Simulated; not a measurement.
# Ni2Te2, PBE +U: a self-consistent calculation at fixed positions

Program: an electronic-structure code (development build), plane waves with its own PAW datasets. The cell is a known structure type with other elements put in, at an estimated volume. It was generated, and needn't be a real material.

## Input

Lengths are in Å, energies in eV and positions fractional. Keys for the starting density, mixing and convergence are left out.

```yaml
crystal:
  lattice:
    - [5.73200945, 2.86600472, 2.86600472]
    - [2.86600472, 5.73200945, 2.86600472]
    - [2.86600472, 2.86600472, 5.73200945]
  atoms:
    - { symbol: Ni, position: [0.0, 0.0, 0.0], spin: 2.0 }
    - { symbol: Ni, position: [0.5, 0.5, 0.5], spin: -2.0 }
    - { symbol: Te, position: [0.25, 0.25, 0.25] }
    - { symbol: Te, position: [0.75, 0.75, 0.75] }
kpoints:
  mp_grid: { grid: [5, 5, 5], shift: [0.5, 0.5, 0.5] }
magnetization:
  spin_polarized: true
scf:
  occupations: { method: fermi_dirac }
hamiltonian:
  pseudopotentials: { kind: paw }
  xc: pbe
  hubbard:
    projectors: all-electron-ortho-atomic
    sites: [{ species: Ni, l: d, u_eff: 4.11 }]
basis:
  ecutwfc: 420
```

## Result

- Free energy: -25635.9694 eV per cell, -6408.9923 eV per atom (its zero depends on the PAW datasets)
- Energy extrapolated to zero smearing: -25635.9378 eV per cell
- Valence electrons: 68
- k-points at the start of the run: 63 (the crystal's symmetry wasn't imposed)
- Spin: collinear
- Total spin moment of the cell: about 0.0 μB

Electrons near each atom are the smooth valence density's integral over a sphere (radii in Å: Ni 1.38, Te 1.40). The spheres may overlap, only waves up to 11 Å⁻¹ are summed, and the values aren't ionic charges. The spin moments are the program's own, from other spheres that don't overlap.

| Atom | Electrons | Spin moment, μB |
|---|---|---|
| Ni 1 | 17.14 | 1.09 |
| Ni 2 | 17.14 | -1.09 |
| Te 3 | 13.98 | 0.00 |
| Te 4 | 13.98 | 0.00 |

Long-wave Fourier components of the smooth valence density, as the integral over the cell of the density times exp(-iG·r), in electrons:

| h k l | d, Å | Re | Im |
|---|---|---|---|
| 1 0 1 | 3.309 | 8.01 | 0.00 |
| 0 1 1 | 3.309 | 8.03 | 0.00 |
| 1 1 0 | 3.309 | 8.01 | 0.00 |
| 2 2 2 | 3.309 | 8.03 | 0.00 |
| 1 1 2 | 2.866 | 44.4 | 0.00 |
| 2 1 1 | 2.866 | 44.4 | 0.00 |
| 1 2 1 | 2.866 | 44.4 | 0.00 |
| 0 1 -1 | 2.027 | 33.5 | 0.00 |
| 1 -1 0 | 2.027 | 33.4 | 0.00 |
| 1 0 -1 | 2.027 | 33.4 | 0.00 |
| 3 2 3 | 2.027 | 33.4 | 0.00 |
| 2 3 3 | 2.027 | 33.5 | 0.00 |
| 3 3 2 | 2.027 | 33.4 | 0.00 |
| 0 0 2 | 1.728 | 8.84 | 0.00 |

This state isn't known to be the ground state.
